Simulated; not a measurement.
# Cu2Si2La2, HSE06: a self-consistent calculation at fixed positions

Program: an electronic-structure code (development build), plane waves with its own PAW datasets. The cell is a known structure type with other elements put in, at an estimated volume. It was generated, and needn't be a real material.

## Input

Lengths are in Å, energies in eV and positions fractional. Keys for the starting density, mixing and convergence are left out.

```yaml
crystal:
  lattice:
    - [4.32090574, 0.0, 0.0]
    - [0.0, 4.32090574, 0.0]
    - [0.0, 0.0, 7.71075322]
  atoms:
    - { symbol: Cu, position: [0.75, 0.25, 0.0], spin: 1.0 }
    - { symbol: Cu, position: [0.25, 0.75, 0.0], spin: 1.0 }
    - { symbol: Si, position: [0.25, 0.25, 0.223] }
    - { symbol: Si, position: [0.75, 0.75, 0.777] }
    - { symbol: La, position: [0.25, 0.25, 0.622] }
    - { symbol: La, position: [0.75, 0.75, 0.378] }
kpoints:
  mp_grid: { grid: [3, 3, 1], shift: [0, 0, 0] }
magnetization:
  spin_polarized: true
scf:
  occupations: { method: fermi_dirac }
hamiltonian:
  pseudopotentials: { kind: paw }
  xc: hse06
basis:
  ecutwfc: 420
```

## Result

The hybrid ran on the mesh above. Its free energy and density were then corrected to a 4×4×3 mesh, by adding the change that a PBE run showed between the two meshes.

- Free energy: -27031.5882 eV per cell, -4505.2647 eV per atom (its zero depends on the PAW datasets)
- Valence electrons: 68
- k-points at the start of the run: 3
- Spin: collinear
- Total spin moment of the cell: about 0.2 μB

Electrons near each atom are the smooth valence density's integral over a sphere (radii in Å: Cu 1.40, Si 1.40, La 1.40). The spheres may overlap, only waves up to 11 Å⁻¹ are summed, and the values aren't ionic charges. The spin moments are the program's own, from other spheres that don't overlap.

| Atom | Electrons | Spin moment, μB |
|---|---|---|
| Cu 1 | 18.24 | 0.00 |
| Cu 2 | 18.24 | 0.00 |
| Si 3 | 3.10 | -0.01 |
| Si 4 | 3.10 | -0.01 |
| La 5 | 8.18 | 0.05 |
| La 6 | 8.18 | 0.05 |

Long-wave Fourier components of the smooth valence density, as the integral over the cell of the density times exp(-iG·r), in electrons:

| h k l | d, Å | Re | Im |
|---|---|---|---|
| 0 0 1 | 7.711 | 24.3 | 0.00 |
| 0 0 2 | 3.855 | 28.9 | 0.00 |
| 0 1 1 | 3.769 | 3.97 | 0.00 |
| 0 1 -1 | 3.769 | -3.97 | 0.00 |
| 1 0 1 | 3.769 | 3.97 | 0.00 |
| 1 0 -1 | 3.769 | -3.97 | 0.00 |
| 1 1 0 | 3.055 | 19.2 | 0.00 |
| 1 -1 0 | 3.055 | -19.2 | 0.00 |
| 0 1 2 | 2.877 | -7.75 | 0.00 |
| 0 1 -2 | 2.877 | 7.75 | 0.00 |
| 1 0 2 | 2.877 | -7.75 | 0.00 |
| 1 0 -2 | 2.877 | 7.75 | 0.00 |
| 1 1 1 | 2.841 | 33.4 | 0.00 |
| 1 1 -1 | 2.841 | 33.4 | 0.00 |

This state isn't known to be the ground state. The atoms' spin moments are those before the correction to the finer mesh.
